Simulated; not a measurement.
# N7PtS16, r2SCAN: a self-consistent calculation at fixed positions

Program: an electronic-structure code (development build), plane waves with its own PAW datasets. The cell is a crystal's, with a point defect. It was generated, and needn't be a real material.

## Input

Lengths are in Å, energies in eV and positions fractional. Keys for the starting density, mixing and convergence are left out.

```yaml
crystal:
  lattice:
    - [6.567313, 4.424896, -0.252273]
    - [-6.558044, 4.411063, 0.013629]
    - [-0.106268, -0.142335, 5.10803]
  atoms:
    - { symbol: "N", position: [0.003331, 0.003431, 0.004058] }
    - { symbol: "N", position: [0.494265, 0.499923, 0.999401] }
    - { symbol: "N", position: [0.750792, 0.245147, 0.00076] }
    - { symbol: Pt, position: [0.248928, 0.748108, 0.99576] }
    - { symbol: "N", position: [0.373664, 0.125117, 0.502025] }
    - { symbol: "N", position: [0.869035, 0.623782, 0.497259] }
    - { symbol: "N", position: [0.126525, 0.380371, 0.497129] }
    - { symbol: "N", position: [0.623995, 0.880808, 0.504796] }
    - { symbol: S, position: [0.110162, 0.106415, 0.367046] }
    - { symbol: S, position: [0.60335, 0.603238, 0.373017] }
    - { symbol: S, position: [0.863682, 0.360454, 0.369236] }
    - { symbol: S, position: [0.34875, 0.852586, 0.361498] }
    - { symbol: S, position: [0.26924, 0.021219, 0.874537] }
    - { symbol: S, position: [0.772492, 0.518086, 0.870059] }
    - { symbol: S, position: [0.019714, 0.271118, 0.868898] }
    - { symbol: S, position: [0.521131, 0.77126, 0.869114] }
    - { symbol: S, position: [0.402714, 0.397362, 0.62625] }
    - { symbol: S, position: [0.896653, 0.894348, 0.63797] }
    - { symbol: S, position: [0.646965, 0.143663, 0.627139] }
    - { symbol: S, position: [0.137012, 0.641387, 0.626489] }
    - { symbol: S, position: [0.472933, 0.231841, 0.130156] }
    - { symbol: S, position: [0.977468, 0.727693, 0.138594] }
    - { symbol: S, position: [0.230979, 0.480703, 0.133439] }
    - { symbol: S, position: [0.72964, 0.978659, 0.129242] }
kpoints:
  mp_grid: { grid: [3, 3, 4], shift: [0.0, 0.5, 0.0] }
magnetization:
  spin_polarized: false
scf:
  occupations: { method: methfessel_paxton, width: 0.2616 }
  lower_state_search: "off"
hamiltonian:
  pseudopotentials: { kind: paw }
  xc: r2scan
total_charge: 2
basis:
  ecutwfc: 500
```

## Result

- Free energy: -29700.7858 eV per cell, -1237.5327 eV per atom (its zero depends on the PAW datasets)
- Energy extrapolated to zero smearing: -29700.7860 eV per cell
- Valence electrons: 147
- k-points at the start of the run: 19
- Spin: not polarised

Electrons near each atom are the smooth valence density's integral over a sphere (radii in Å: N 1.02, Pt 1.40, S 1.32). The spheres may overlap, only waves up to 11 Å⁻¹ are summed, and the values aren't ionic charges.

| Atom | Electrons |
|---|---|
| N 1 | 4.59 |
| N 2 | 4.58 |
| N 3 | 4.56 |
| Pt 4 | 18.37 |
| N 5 | 4.55 |
| N 6 | 4.58 |
| N 7 | 4.56 |
| N 8 | 4.53 |
| S 9 | 5.25 |
| S 10 | 5.27 |
| S 11 | 5.25 |
| S 12 | 5.77 |
| S 13 | 5.55 |
| S 14 | 5.21 |
| S 15 | 5.21 |
| S 16 | 5.50 |
| S 17 | 5.27 |
| S 18 | 5.22 |
| S 19 | 5.23 |
| S 20 | 5.72 |
| S 21 | 5.24 |
| S 22 | 5.47 |
| S 23 | 5.56 |
| S 24 | 5.23 |

Long-wave Fourier components of the smooth valence density, as its integral over the cell times exp(-iG·r), in electrons:

| h k l | d, Å | Re | Im |
|---|---|---|---|
| 1 0 0 | 7.324 | 0.46 | -12.1 |
| 0 1 0 | 7.321 | -0.60 | 11.6 |
| 1 -1 0 | 6.559 | -11.3 | -0.01 |
| 0 0 1 | 5.099 | 10.5 | -0.16 |
| 1 1 0 | 4.413 | 9.35 | 0.33 |
| 1 0 -1 | 4.326 | 0.75 | -9.78 |
| 0 1 -1 | 4.229 | 0.85 | 9.26 |
| 0 1 1 | 4.141 | 0.28 | 9.63 |
| 1 -1 -1 | 4.108 | -9.05 | 0.89 |
| 1 0 1 | 4.057 | -0.55 | -9.96 |
| 1 -1 1 | 3.948 | -9.19 | 0.18 |
| 2 -1 0 | 3.918 | -1.26 | 8.69 |
| 1 -2 0 | 3.917 | 0.13 | 9.54 |
| 2 0 0 | 3.662 | -8.74 | 0.22 |

This state isn't known to be the ground state.
